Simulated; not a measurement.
# Co2Se2, r2SCAN: a self-consistent calculation at fixed positions

Program: an electronic-structure code (development build), plane waves with its own PAW datasets. The cell is a slab in vacuum. It was generated, and needn't be a real material.

## Input

Lengths are in Å, energies in eV and positions fractional. Keys for the starting density, mixing and convergence are left out.

```yaml
crystal:
  lattice:
    - [6.528775, 0.0, 0.0]
    - [1.066155, -3.619086, 0.0]
    - [0.0, 0.0, 18.68609362]
  atoms:
    - { symbol: Co, position: [0.158225, 0.396372, 0.54511627] }
    - { symbol: Co, position: [0.582283, 0.155811, 0.47384296] }
    - { symbol: Se, position: [0.834935, 0.448296, 0.48117855] }
    - { symbol: Se, position: [0.297092, 0.77125, 0.45488373] }
kpoints:
  mp_grid: { grid: [3, 5, 1], shift: [0.0, 0.5, 0.0] }
magnetization:
  spin_polarized: false
scf:
  occupations: { method: fermi_dirac, width: 0.013 }
  lower_state_search: "off"
hamiltonian:
  pseudopotentials: { kind: paw }
  xc: r2scan
efield:
  axis: 3
  dipole_correction: true
basis:
  ecutwfc: 500
```

## Result

- Free energy: -21214.8324 eV per cell, -5303.7081 eV per atom (its zero depends on the PAW datasets)
- Energy extrapolated to zero smearing: -21214.8290 eV per cell
- Valence electrons: 66
- k-points at the start of the run: 8
- Spin: not polarised

Electrons near each atom are the smooth valence density's integral over a sphere (radii in Å: Co 1.39, Se 1.40). The spheres may overlap, only waves up to 11 Å⁻¹ are summed, and the values aren't ionic charges.

| Atom | Electrons |
|---|---|
| Co 1 | 16.11 |
| Co 2 | 16.34 |
| Se 3 | 15.00 |
| Se 4 | 14.86 |

Long-wave Fourier components of the smooth valence density, as the integral over the cell of the density times exp(-iG·r), in electrons:

| h k l | d, Å | Re | Im |
|---|---|---|---|
| 0 0 1 | 18.686 | -63.6 | -4.38 |
| 0 0 2 | 9.343 | 57.1 | 8.33 |
| 1 0 0 | 6.263 | -1.97 | -6.65 |
| 0 0 3 | 6.229 | -47.2 | -11.5 |
| 1 0 1 | 5.938 | 4.45 | 10.5 |
| 1 0 -1 | 5.938 | -0.45 | 0.92 |
| 1 0 2 | 5.202 | -6.86 | -12.3 |
| 1 0 -2 | 5.202 | 2.74 | 5.91 |
| 0 0 4 | 4.671 | 35.7 | 13.8 |
| 1 0 3 | 4.416 | 9.10 | 11.8 |
| 1 0 -3 | 4.416 | -4.79 | -12.9 |
| 1 0 4 | 3.744 | -11.0 | -9.67 |
| 1 0 -4 | 3.744 | 6.53 | 19.3 |
| 0 0 5 | 3.737 | -23.7 | -15.3 |

This state isn't known to be the ground state. Spin polarisation was switched off, and a magnetic state may lie much lower.
